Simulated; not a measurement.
# Sn2Zr6, a composed functional: a self-consistent calculation at fixed positions

Program: an electronic-structure code (development build), plane waves with its own PAW datasets. The cell matches entry 1528001 of the Crystallography Open Database, at 0.973 times its volume per atom.

## Input

Lengths are in Å, energies in eV and positions fractional. Keys for the starting density, mixing and convergence are left out.

```yaml
crystal:
  lattice:
    - [5.578262, 0.0, 0.0]
    - [0.0, 5.578262, 0.0]
    - [0.0, 0.0, 5.578262]
  atoms:
    - { symbol: Sn, position: [0.0, 0.0, 0.0] }
    - { symbol: Sn, position: [0.5, 0.5, 0.5] }
    - { symbol: Zr, position: [0.25, 0.0, 0.5] }
    - { symbol: Zr, position: [0.5, 0.75, 0.0] }
    - { symbol: Zr, position: [0.75, 0.0, 0.5] }
    - { symbol: Zr, position: [0.5, 0.25, 0.0] }
    - { symbol: Zr, position: [0.0, 0.5, 0.75] }
    - { symbol: Zr, position: [0.0, 0.5, 0.25] }
kpoints:
  mp_grid: { grid: [3, 3, 3], shift: [0.5, 0.5, 0.5] }
magnetization:
  spin_polarized: false
scf:
  occupations: { method: fermi_dirac }
  lower_state_search: "off"
hamiltonian:
  pseudopotentials: { kind: paw }
  xc: { exchange: { slater: 0.53, rpbe: 0.47 }, correlation: lda }
basis:
  ecutwfc: 420
```

## Result

- Free energy: -36868.9926 eV per cell, -4608.6241 eV per atom (its zero depends on the PAW datasets)
- Energy extrapolated to zero smearing: -36868.8235 eV per cell
- Valence electrons: 100
- k-points at the start of the run: 4
- Spin: not polarised

Electrons near each atom are the smooth valence density's integral over a sphere (radii in Å: Sn 1.40, Zr 1.40). The spheres may overlap, only waves up to 11 Å⁻¹ are summed, and the values aren't ionic charges.

| Atom | Electrons |
|---|---|
| Sn 1 | 12.51 |
| Sn 2 | 12.51 |
| Zr 3 | 10.19 |
| Zr 4 | 10.19 |
| Zr 5 | 10.19 |
| Zr 6 | 10.19 |
| Zr 7 | 10.19 |
| Zr 8 | 10.19 |

Long-wave Fourier components of the smooth valence density, as its integral over the cell times exp(-iG·r), in electrons:

| h k l | d, Å | Re | Im |
|---|---|---|---|
| 0 1 1 | 3.944 | 4.41 | 0.00 |
| 0 1 -1 | 3.944 | 4.41 | 0.00 |
| 1 0 1 | 3.944 | 4.41 | 0.00 |
| 1 0 -1 | 3.944 | 4.41 | 0.00 |
| 1 1 0 | 3.944 | 4.41 | 0.00 |
| 1 -1 0 | 3.944 | 4.41 | 0.00 |
| 0 0 2 | 2.789 | 26.4 | 0.00 |
| 0 2 0 | 2.789 | 26.4 | 0.00 |
| 2 0 0 | 2.789 | 26.4 | 0.00 |
| 0 1 2 | 2.495 | 18.5 | 0.00 |
| 0 1 -2 | 2.495 | 18.5 | 0.00 |
| 0 2 1 | 2.495 | -18.5 | 0.00 |
| 0 2 -1 | 2.495 | -18.5 | 0.00 |
| 1 0 2 | 2.495 | -18.5 | 0.00 |

This state isn't known to be the ground state.
